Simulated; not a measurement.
# Ba2S4Se, PBE: a self-consistent calculation at fixed positions

Program: an electronic-structure code (development build), plane waves with its own PAW datasets. The cell is a crystal's, with a point defect. It was generated, and needn't be a real material.

## Input

Lengths are in Å, energies in eV and positions fractional. Keys for the starting density, mixing and convergence are left out.

```yaml
crystal:
  lattice:
    - [0.033602, 5.268837, 0.062731]
    - [5.026341, -2.60143, 0.080198]
    - [-0.581281, 2.526936, -7.976769]
  atoms:
    - { symbol: Ba, position: [0.153274, 0.77338, 0.75485] }
    - { symbol: Ba, position: [0.8424, 0.226901, 0.233962] }
    - { symbol: S, position: [0.566212, 0.334248, 0.984837] }
    - { symbol: S, position: [0.202432, 0.198774, 0.526985] }
    - { symbol: S, position: [0.49033, 0.704276, 0.027534] }
    - { symbol: S, position: [0.786796, 0.791241, 0.489275] }
    - { symbol: Se, position: [0.467017, 0.364852, 0.79603] }
kpoints:
  mp_grid: { grid: [4, 4, 3], shift: [0.5, 0.0, 0.0] }
magnetization:
  spin_polarized: false
scf:
  occupations: { method: fermi_dirac, width: 0.0992 }
hamiltonian:
  pseudopotentials: { kind: paw }
  xc: pbe
total_charge: 2
basis:
  ecutwfc: 420
```

## Result

- Free energy: -20992.2520 eV per cell, -2998.8931 eV per atom (its zero depends on the PAW datasets)
- Energy extrapolated to zero smearing: -20992.1776 eV per cell
- Valence electrons: 58
- k-points at the start of the run: 24
- Spin: not polarised

Electrons near each atom are the smooth valence density's integral over a sphere (radii in Å: Ba 1.40, S 1.32, Se 1.40). The spheres may overlap, only waves up to 11 Å⁻¹ are summed, and the values aren't ionic charges.

| Atom | Electrons |
|---|---|
| Ba 1 | 7.29 |
| Ba 2 | 7.23 |
| S 3 | 5.80 |
| S 4 | 5.00 |
| S 5 | 5.17 |
| S 6 | 4.98 |
| Se 7 | 15.49 |

Long-wave Fourier components of the smooth valence density, as its integral over the cell times exp(-iG·r), in electrons:

| h k l | d, Å | Re | Im |
|---|---|---|---|
| 0 0 1 | 7.991 | 5.13 | 14.5 |
| 0 1 0 | 5.021 | -8.04 | -9.58 |
| 1 0 0 | 4.579 | -11.9 | -1.12 |
| 1 -1 1 | 4.487 | 12.0 | 8.40 |
| 0 1 -1 | 4.449 | -7.96 | 5.13 |
| 1 -1 0 | 4.433 | 11.5 | -8.01 |
| 1 0 1 | 4.417 | -0.30 | -10.7 |
| 0 1 1 | 4.078 | -6.92 | -10.7 |
| 0 0 2 | 3.996 | -6.38 | 4.87 |
| 1 0 -1 | 3.641 | -21.6 | 11.3 |
| 1 -1 2 | 3.541 | 12.0 | 10.9 |
| 1 -1 -1 | 3.462 | -16.2 | -11.2 |
| 1 0 2 | 3.407 | 1.25 | -2.92 |
| 0 1 -2 | 3.284 | 0.81 | 11.8 |

This state isn't known to be the ground state.
